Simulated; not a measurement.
# Cu2Sb2Li4, PBEsol: a self-consistent calculation at fixed positions

Program: an electronic-structure code (development build), plane waves with its own PAW datasets. The cell is a known structure type with other elements put in, then strained and with its atoms displaced. It was generated, and needn't be a real material.

## Input

Lengths are in Å, energies in eV and positions fractional. Keys for the starting density, mixing and convergence are left out.

```yaml
crystal:
  lattice:
    - [4.425398, -0.003322, 0.003132]
    - [-2.215576, 3.827991, 0.003178]
    - [0.005965, 0.010431, 8.432117]
  atoms:
    - { symbol: Cu, position: [0.983255, 0.971516, 0.247865] }
    - { symbol: Cu, position: [0.052076, 0.040159, 0.757013] }
    - { symbol: Sb, position: [0.664685, 0.354656, 0.249304] }
    - { symbol: Sb, position: [0.316109, 0.651112, 0.755239] }
    - { symbol: Li, position: [0.628236, 0.311067, 0.576966] }
    - { symbol: Li, position: [0.346613, 0.65849, 0.090336] }
    - { symbol: Li, position: [0.679706, 0.329612, 0.918775] }
    - { symbol: Li, position: [0.349348, 0.678219, 0.4125] }
kpoints:
  mp_grid: { grid: [5, 5, 2], shift: [0.0, 0.0, 0.5] }
magnetization:
  spin_polarized: false
scf:
  occupations: { method: gaussian, width: 0.0352 }
  lower_state_search: "off"
hamiltonian:
  pseudopotentials: { kind: paw }
  xc: pbesol
basis:
  ecutwfc: 420
```

## Result

- Free energy: -26808.5016 eV per cell, -3351.0627 eV per atom (its zero depends on the PAW datasets)
- Energy extrapolated to zero smearing: -26808.5014 eV per cell
- Valence electrons: 80
- k-points at the start of the run: 25
- Spin: not polarised

Electrons near each atom are the smooth valence density's integral over a sphere (radii in Å: Cu 1.40, Sb 1.40, Li 1.40). The spheres may overlap, only waves up to 11 Å⁻¹ are summed, and the values aren't ionic charges.

| Atom | Electrons |
|---|---|
| Cu 1 | 18.63 |
| Cu 2 | 18.66 |
| Sb 3 | 13.38 |
| Sb 4 | 13.36 |
| Li 5 | 2.68 |
| Li 6 | 2.70 |
| Li 7 | 2.70 |
| Li 8 | 2.67 |

Long-wave Fourier components of the smooth valence density, as the integral over the cell of the density times exp(-iG·r), in electrons:

| h k l | d, Å | Re | Im |
|---|---|---|---|
| 0 0 1 | 8.432 | 1.51 | -0.30 |
| 0 0 2 | 4.216 | -51.0 | 1.68 |
| 1 -1 0 | 3.833 | 18.7 | -2.94 |
| 1 0 0 | 3.829 | 16.6 | -4.07 |
| 0 1 0 | 3.826 | 14.7 | -1.05 |
| 1 -1 -1 | 3.490 | 14.9 | 1.92 |
| 1 -1 1 | 3.490 | -13.8 | -1.04 |
| 1 0 1 | 3.489 | 22.3 | 0.33 |
| 0 1 1 | 3.488 | -5.54 | 0.36 |
| 1 0 -1 | 3.483 | -19.9 | -0.66 |
| 0 1 -1 | 3.481 | 6.11 | -0.18 |
| 1 0 2 | 2.838 | -21.0 | 4.80 |
| 0 1 2 | 2.837 | -19.3 | 1.00 |
| 1 -1 -2 | 2.836 | -21.9 | 2.28 |

This state isn't known to be the ground state.
